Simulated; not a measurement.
# As12Pt4, a composed functional: a self-consistent calculation at fixed positions

Program: an electronic-structure code (development build), plane waves with its own PAW datasets. The cell is a slab in vacuum. It was generated, and needn't be a real material.

## Input

Lengths are in Å, energies in eV and positions fractional. Keys for the starting density, mixing and convergence are left out.

```yaml
crystal:
  lattice:
    - [6.41997, 0.0, 0.0]
    - [-2.754873, 5.244955, 0.0]
    - [0.0, 0.0, 26.11245312]
  atoms:
    - { symbol: As, position: [0.710825, 0.954843, 0.3391073] }
    - { symbol: As, position: [0.479098, 0.348881, 0.52236422] }
    - { symbol: As, position: [0.641841, 0.42564, 0.40106256] }
    - { symbol: As, position: [0.38741, 0.803319, 0.5840052] }
    - { symbol: As, position: [0.554903, 0.88793, 0.46251576] }
    - { symbol: As, position: [0.298928, 0.274507, 0.64248871] }
    - { symbol: As, position: [0.008407, 0.456807, 0.49258432] }
    - { symbol: As, position: [0.761344, 0.843675, 0.67448482] }
    - { symbol: As, position: [0.099309, 0.988774, 0.43186676] }
    - { symbol: As, position: [0.832808, 0.37826, 0.61467593] }
    - { symbol: As, position: [0.176972, 0.529036, 0.37064092] }
    - { symbol: As, position: [0.923694, 0.915052, 0.55261979] }
    - { symbol: Pt, position: [0.854906, 0.213934, 0.4172581] }
    - { symbol: Pt, position: [0.612107, 0.598415, 0.59906858] }
    - { symbol: Pt, position: [0.487703, 0.515496, 0.32551519] }
    - { symbol: Pt, position: [0.239099, 0.906567, 0.50857267] }
kpoints:
  mp_grid: { grid: [3, 4, 1], shift: [0.0, 0.0, 0.0] }
magnetization:
  spin_polarized: false
scf:
  occupations: { method: fermi_dirac }
  lower_state_search: "off"
hamiltonian:
  pseudopotentials: { kind: paw }
  xc: { exchange: r2scan, correlation: pbe }
efield:
  axis: 3
  dipole_correction: true
basis:
  ecutwfc: 500
```

## Result

- Free energy: -108496.0429 eV per cell, -6781.0027 eV per atom (its zero depends on the PAW datasets)
- Energy extrapolated to zero smearing: -108495.8578 eV per cell
- Valence electrons: 252
- k-points at the start of the run: 7
- Spin: not polarised

Electrons near each atom are the smooth valence density's integral over a sphere (radii in Å: As 1.40, Pt 1.40). The spheres may overlap, only waves up to 11 Å⁻¹ are summed, and the values aren't ionic charges.

| Atom | Electrons |
|---|---|
| As 1 | 13.99 |
| As 2 | 14.07 |
| As 3 | 14.15 |
| As 4 | 14.11 |
| As 5 | 14.11 |
| As 6 | 13.81 |
| As 7 | 14.07 |
| As 8 | 13.76 |
| As 9 | 14.01 |
| As 10 | 13.79 |
| As 11 | 14.07 |
| As 12 | 14.13 |
| Pt 13 | 17.61 |
| Pt 14 | 17.72 |
| Pt 15 | 17.08 |
| Pt 16 | 17.63 |

Long-wave Fourier components of the smooth valence density, as its integral over the cell times exp(-iG·r), in electrons:

| h k l | d, Å | Re | Im |
|---|---|---|---|
| 0 0 1 | 26.113 | -198 | -6.72 |
| 0 0 2 | 13.056 | 79.2 | 5.10 |
| 0 0 3 | 8.704 | 19.1 | 3.10 |
| 0 0 4 | 6.528 | -45.2 | -8.11 |
| 1 0 0 | 5.684 | -18.6 | 20.6 |
| 1 0 1 | 5.554 | 7.72 | -7.39 |
| 1 0 -1 | 5.554 | 9.32 | -12.0 |
| 1 -1 0 | 5.262 | 21.6 | 14.7 |
| 0 1 0 | 5.245 | -9.06 | 7.14 |
| 0 0 5 | 5.223 | 16.8 | 3.65 |
| 1 0 2 | 5.211 | 9.36 | -5.80 |
| 1 0 -2 | 5.211 | 12.7 | -19.7 |
| 1 -1 1 | 5.159 | 10.4 | 9.96 |
| 1 -1 -1 | 5.159 | -22.5 | -15.8 |

This state isn't known to be the ground state.
